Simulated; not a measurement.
# LiC2N2, a composed functional: a self-consistent calculation at fixed positions

Program: an electronic-structure code (development build), plane waves with its own PAW datasets. The system is an isolated atom, molecule or cluster in a periodic box.

## Input

Lengths are in Å, energies in eV and positions fractional. Keys for the starting density, mixing and convergence are left out.

```yaml
crystal:
  lattice:
    - [13.099898, 0.0, 0.0]
    - [0.0, 13.099898, 0.0]
    - [0.0, 0.0, 13.099898]
  atoms:
    - { symbol: Li, position: [0.5, 0.5, 0.5] }
    - { symbol: C, position: [0.5, 0.5, 0.642216172] }
    - { symbol: "N", position: [0.5, 0.5, 0.730766478] }
    - { symbol: C, position: [0.5, 0.5, 0.357783828] }
    - { symbol: "N", position: [0.5, 0.5, 0.269233522] }
kpoints:
  mp_grid: { grid: [1, 1, 1], shift: [0.0, 0.0, 0.0] }
magnetization:
  spin_polarized: true
scf:
  occupations: { method: fermi_dirac }
hamiltonian:
  pseudopotentials: { kind: paw }
  xc: { exchange: r2scan, correlation: pbesol }
basis:
  ecutwfc: 500
```

## Result

- Free energy: -1476.7738 eV per cell, -295.3548 eV per atom (its zero depends on the PAW datasets)
- Energy extrapolated to zero smearing: -1476.7086 eV per cell
- Valence electrons: 21
- k-points at the start of the run: 1
- Spin: collinear
- Total spin moment of the cell: about 1.0 μB

Electrons near each atom are the smooth valence density's integral over a sphere (radii in Å: Li 1.40, C 1.06, N 1.02). The spheres may overlap, only waves up to 11 Å⁻¹ are summed, and the values aren't ionic charges. The spin moments are the program's own, from other spheres that don't overlap.

| Atom | Electrons | Spin moment, μB |
|---|---|---|
| Li 1 | 3.22 | 0.02 |
| C 2 | 4.55 | 0.06 |
| N 3 | 5.18 | 0.12 |
| C 4 | 4.55 | 0.06 |
| N 5 | 5.18 | 0.12 |

Long-wave Fourier components of the smooth valence density, as its integral over the cell times exp(-iG·r), in electrons:

| h k l | d, Å | Re | Im |
|---|---|---|---|
| 0 0 1 | 13.100 | -8.60 | 0.00 |
| 0 1 0 | 13.100 | -20.4 | 0.00 |
| 1 0 0 | 13.100 | -20.4 | 0.00 |
| 0 1 1 | 9.263 | 8.38 | 0.00 |
| 0 1 -1 | 9.263 | 8.38 | 0.00 |
| 1 0 1 | 9.263 | 8.38 | 0.00 |
| 1 0 -1 | 9.263 | 8.38 | 0.00 |
| 1 1 0 | 9.263 | 19.9 | 0.00 |
| 1 -1 0 | 9.263 | 19.9 | 0.00 |
| 1 1 1 | 7.563 | -8.16 | 0.00 |
| 1 1 -1 | 7.563 | -8.16 | 0.00 |
| 1 -1 1 | 7.563 | -8.16 | 0.00 |
| 1 -1 -1 | 7.563 | -8.16 | 0.00 |
| 0 0 2 | 6.550 | -8.33 | 0.00 |

This state isn't known to be the ground state.
